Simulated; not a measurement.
# Li2As2S4, PBE: a self-consistent calculation at fixed positions

Program: an electronic-structure code (development build), plane waves with its own PAW datasets. The cell is a known structure type with other elements put in, then strained and with its atoms displaced. It was generated, and needn't be a real material.

## Input

Lengths are in Å, energies in eV and positions fractional. Keys for the starting density, mixing and convergence are left out.

```yaml
crystal:
  lattice:
    - [5.348771, 0.009018, 0.036021]
    - [-0.133196, 5.406247, -0.001567]
    - [-0.04234, -0.259418, 5.401503]
  atoms:
    - { symbol: Li, position: [0.306538, 0.682175, 0.081805] }
    - { symbol: Li, position: [0.673375, 0.258333, 0.896858] }
    - { symbol: As, position: [0.16627, 0.225912, 0.443289] }
    - { symbol: As, position: [0.817654, 0.769664, 0.516891] }
    - { symbol: S, position: [0.234185, 0.789107, 0.504949] }
    - { symbol: S, position: [0.723262, 0.22607, 0.416198] }
    - { symbol: S, position: [0.226006, 0.284002, 0.008962] }
    - { symbol: S, position: [0.775072, 0.730477, 0.993322] }
kpoints:
  mp_grid: { grid: [4, 4, 4], shift: [0.5, 0.5, 0.0] }
magnetization:
  spin_polarized: false
scf:
  occupations: { method: fermi_dirac, width: 0.1257 }
  lower_state_search: "off"
hamiltonian:
  pseudopotentials: { kind: paw }
  xc: pbe
basis:
  ecutwfc: 420
```

## Result

- Free energy: -13733.1588 eV per cell, -1716.6449 eV per atom (its zero depends on the PAW datasets)
- Energy extrapolated to zero smearing: -13733.1334 eV per cell
- Valence electrons: 60
- k-points at the start of the run: 32
- Spin: not polarised

Electrons near each atom are the smooth valence density's integral over a sphere (radii in Å: Li 1.40, As 1.40, S 1.32). The spheres may overlap, only waves up to 11 Å⁻¹ are summed, and the values aren't ionic charges.

| Atom | Electrons |
|---|---|
| Li 1 | 2.93 |
| Li 2 | 2.60 |
| As 3 | 13.85 |
| As 4 | 13.81 |
| S 5 | 5.37 |
| S 6 | 5.23 |
| S 7 | 5.28 |
| S 8 | 5.18 |

Long-wave Fourier components of the smooth valence density, as the integral over the cell of the density times exp(-iG·r), in electrons:

| h k l | d, Å | Re | Im |
|---|---|---|---|
| 0 0 1 | 5.402 | -19.8 | -5.11 |
| 0 1 0 | 5.400 | 2.61 | -0.17 |
| 1 0 0 | 5.348 | 10.9 | 0.45 |
| 0 1 -1 | 3.914 | -1.29 | -0.73 |
| 1 -1 0 | 3.844 | 18.1 | 0.20 |
| 1 0 -1 | 3.805 | -5.02 | 0.58 |
| 1 0 1 | 3.796 | -15.1 | -2.24 |
| 1 1 0 | 3.757 | -14.7 | 0.77 |
| 0 1 1 | 3.730 | -11.3 | -1.28 |
| 1 -1 1 | 3.181 | -7.47 | -0.11 |
| 1 1 -1 | 3.136 | 11.0 | 0.67 |
| 1 -1 -1 | 3.085 | -13.7 | 2.41 |
| 1 1 1 | 3.035 | 5.95 | 2.13 |
| 0 0 2 | 2.701 | 24.9 | 5.79 |

This state isn't known to be the ground state.
